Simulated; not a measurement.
# Ba2Ti2O6, r2SCAN: a self-consistent calculation at fixed positions

Program: an electronic-structure code (development build), plane waves with its own PAW datasets. The cell matches entry 9014645 of the Crystallography Open Database, at 1.021 times its volume per atom.

## Input

Lengths are in Å, energies in eV and positions fractional. Keys for the starting density, mixing and convergence are left out.

```yaml
crystal:
  lattice:
    - [-8.02525528, 0.0, 0.0]
    - [0.0, -2.8562096, 2.86451575]
    - [0.0, 2.8562096, 2.86451575]
  atoms:
    - { symbol: Ba, position: [0.0, 0.0, 0.0] }
    - { symbol: Ba, position: [0.5, 0.0, 0.0] }
    - { symbol: Ti, position: [0.25, 0.5124, 0.5124] }
    - { symbol: Ti, position: [0.75, 0.5124, 0.5124] }
    - { symbol: O, position: [0.0, 0.4874, 0.4874] }
    - { symbol: O, position: [0.5, 0.4874, 0.4874] }
    - { symbol: O, position: [0.25, 0.99184, 0.50524] }
    - { symbol: O, position: [0.75, 0.99184, 0.50524] }
    - { symbol: O, position: [0.25, 0.50524, 0.99184] }
    - { symbol: O, position: [0.75, 0.50524, 0.99184] }
kpoints:
  mp_grid: { grid: [3, 5, 5], shift: [0.0, 0.5, 0.5] }
magnetization:
  spin_polarized: false
scf:
  occupations: { method: cold, width: 0.0977 }
hamiltonian:
  pseudopotentials: { kind: paw }
  xc: r2scan
basis:
  ecutwfc: 500
```

## Result

- Free energy: -20367.5503 eV per cell, -2036.7550 eV per atom (its zero depends on the PAW datasets)
- Energy extrapolated to zero smearing: -20367.5503 eV per cell
- Valence electrons: 80
- k-points at the start of the run: 18
- Spin: not polarised

Electrons near each atom are the smooth valence density's integral over a sphere (radii in Å: Ba 1.40, Ti 1.40, O 0.95). The spheres may overlap, only waves up to 11 Å⁻¹ are summed, and the values aren't ionic charges.

| Atom | Electrons |
|---|---|
| Ba 1 | 7.42 |
| Ba 2 | 7.42 |
| Ti 3 | 11.56 |
| Ti 4 | 11.56 |
| O 5 | 5.73 |
| O 6 | 5.73 |
| O 7 | 5.73 |
| O 8 | 5.73 |
| O 9 | 5.73 |
| O 10 | 5.73 |

Long-wave Fourier components of the smooth valence density, as its integral over the cell times exp(-iG·r), in electrons:

| h k l | d, Å | Re | Im |
|---|---|---|---|
| 0 0 1 | 4.045 | -17.0 | 1.43 |
| 0 1 0 | 4.045 | -17.0 | 1.43 |
| 2 0 0 | 4.013 | -17.0 | 0.00 |
| 0 1 1 | 2.865 | 10.9 | -1.13 |
| 0 1 -1 | 2.856 | 11.2 | 0.00 |
| 2 0 1 | 2.849 | 11.0 | -2.54 |
| 2 0 -1 | 2.849 | 11.0 | 2.54 |
| 2 1 0 | 2.849 | 11.0 | -2.54 |
| 2 -1 0 | 2.849 | 11.0 | 2.54 |
| 2 1 1 | 2.331 | 14.5 | 3.26 |
| 2 -1 -1 | 2.331 | 14.5 | -3.26 |
| 2 1 -1 | 2.327 | 14.3 | 0.00 |
| 2 -1 1 | 2.327 | 14.3 | 0.00 |
| 0 0 2 | 2.023 | 29.9 | -0.26 |

This state isn't known to be the ground state.
